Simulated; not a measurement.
# Mn4Cs4C12N12H, a composed functional: a self-consistent calculation at fixed positions

Program: an electronic-structure code (development build), plane waves with its own PAW datasets. The cell is a crystal's, with a point defect. It was generated, and needn't be a real material.

## Input

Lengths are in Å, energies in eV and positions fractional. Keys for the starting density, mixing and convergence are left out.

```yaml
crystal:
  lattice:
    - [-5.363429, 0.085538, 5.22238]
    - [5.239344, -0.011701, 5.098295]
    - [-0.097238, 10.73064, 0.073837]
  atoms:
    - { symbol: Mn, position: [0.998686, 0.00695, 0.997082] }
    - { symbol: Mn, position: [0.509018, 0.493737, 0.492391] }
    - { symbol: Mn, position: [0.00615, 0.993482, 0.492966] }
    - { symbol: Mn, position: [0.508689, 0.467386, 0.992356] }
    - { symbol: Cs, position: [0.027342, 0.506676, 0.246289] }
    - { symbol: Cs, position: [0.488246, 0.99659, 0.745233] }
    - { symbol: Cs, position: [0.992229, 0.493536, 0.727224] }
    - { symbol: Cs, position: [0.499396, 0.011019, 0.230435] }
    - { symbol: C, position: [0.180617, 0.814368, 0.479502] }
    - { symbol: C, position: [0.700099, 0.306135, 0.999675] }
    - { symbol: C, position: [0.010827, 0.001315, 0.315511] }
    - { symbol: C, position: [0.488951, 0.5024, 0.82255] }
    - { symbol: C, position: [0.321227, 0.701237, 0.014938] }
    - { symbol: C, position: [0.822386, 0.197734, 0.491477] }
    - { symbol: C, position: [0.991938, 0.992525, 0.685574] }
    - { symbol: C, position: [0.470869, 0.497774, 0.170565] }
    - { symbol: C, position: [0.31895, 0.301267, 0.008167] }
    - { symbol: C, position: [0.820388, 0.809461, 0.496868] }
    - { symbol: C, position: [0.168664, 0.18278, 0.506383] }
    - { symbol: C, position: [0.68892, 0.690368, 0.000294] }
    - { symbol: "N", position: [0.288314, 0.712976, 0.49732] }
    - { symbol: "N", position: [0.796307, 0.19719, 0.009442] }
    - { symbol: "N", position: [0.985328, 0.99832, 0.205003] }
    - { symbol: "N", position: [0.496358, 0.5182, 0.699365] }
    - { symbol: "N", position: [0.210508, 0.809329, 0.00049] }
    - { symbol: "N", position: [0.706136, 0.290609, 0.50819] }
    - { symbol: "N", position: [0.021716, 0.999411, 0.789517] }
    - { symbol: "N", position: [0.476394, 0.492981, 0.286504] }
    - { symbol: "N", position: [0.198121, 0.204945, 0.000321] }
    - { symbol: "N", position: [0.70193, 0.705192, 0.509745] }
    - { symbol: "N", position: [0.282073, 0.30226, 0.511339] }
    - { symbol: "N", position: [0.791913, 0.822515, 0.011962] }
    - { symbol: H, position: [0.140933, 0.819639, 0.11853] }
kpoints:
  mp_grid: { grid: [3, 3, 2], shift: [0.5, 0.5, 0.5] }
magnetization:
  spin_polarized: false
scf:
  occupations: { method: cold, width: 0.0149 }
  lower_state_search: "off"
hamiltonian:
  pseudopotentials: { kind: paw }
  xc: { exchange: r2scan, correlation: pbesol }
basis:
  ecutwfc: 500
```

## Result

- Free energy: -46089.9490 eV per cell, -1396.6651 eV per atom (its zero depends on the PAW datasets)
- Energy extrapolated to zero smearing: -46089.9486 eV per cell
- Valence electrons: 205
- k-points at the start of the run: 9
- Spin: not polarised

Electrons near each atom are the smooth valence density's integral over a sphere (radii in Å: Mn 1.40, Cs 1.40, C 1.06, N 1.02, H 0.66). The spheres may overlap, only waves up to 11 Å⁻¹ are summed, and the values aren't ionic charges.

| Atom | Electrons |
|---|---|
| Mn 1 | 14.55 |
| Mn 2 | 14.19 |
| Mn 3 | 16.13 |
| Mn 4 | 15.95 |
| Cs 5 | 6.67 |
| Cs 6 | 6.67 |
| Cs 7 | 6.67 |
| Cs 8 | 6.67 |
| C 9 | 4.86 |
| C 10 | 4.99 |
| C 11 | 4.51 |
| C 12 | 4.15 |
| C 13 | 4.48 |
| C 14 | 4.75 |
| C 15 | 4.68 |
| C 16 | 4.36 |
| C 17 | 4.86 |
| C 18 | 4.70 |
| C 19 | 4.60 |
| C 20 | 4.34 |
| N 21 | 5.43 |
| N 22 | 5.57 |
| N 23 | 5.28 |
| N 24 | 5.00 |
| N 25 | 5.40 |
| N 26 | 5.46 |
| N 27 | 5.41 |
| N 28 | 5.16 |
| N 29 | 5.48 |
| N 30 | 5.39 |
| N 31 | 5.28 |
| N 32 | 5.25 |
| H 33 | 0.53 |

Long-wave Fourier components of the smooth valence density, as its integral over the cell times exp(-iG·r), in electrons:

| h k l | d, Å | Re | Im |
|---|---|---|---|
| 0 0 1 | 10.729 | 0.78 | -1.94 |
| 1 0 0 | 7.482 | 1.85 | -2.67 |
| 0 1 0 | 7.308 | 2.78 | -2.91 |
| 1 0 1 | 6.203 | -6.02 | -0.74 |
| 1 0 -1 | 6.073 | -2.28 | 1.54 |
| 0 1 -1 | 6.047 | 1.60 | -2.75 |
| 0 1 1 | 6.032 | 2.81 | -4.59 |
| 0 0 2 | 5.364 | 67.1 | -4.14 |
| 1 -1 0 | 5.300 | 65.2 | -2.96 |
| 1 1 0 | 5.159 | 67.2 | 2.00 |
| 1 -1 1 | 4.786 | 1.54 | 0.33 |
| 1 -1 -1 | 4.718 | -1.33 | -0.95 |
| 1 1 1 | 4.674 | 5.65 | 0.45 |
| 1 1 -1 | 4.625 | -4.30 | 4.16 |

This state isn't known to be the ground state.
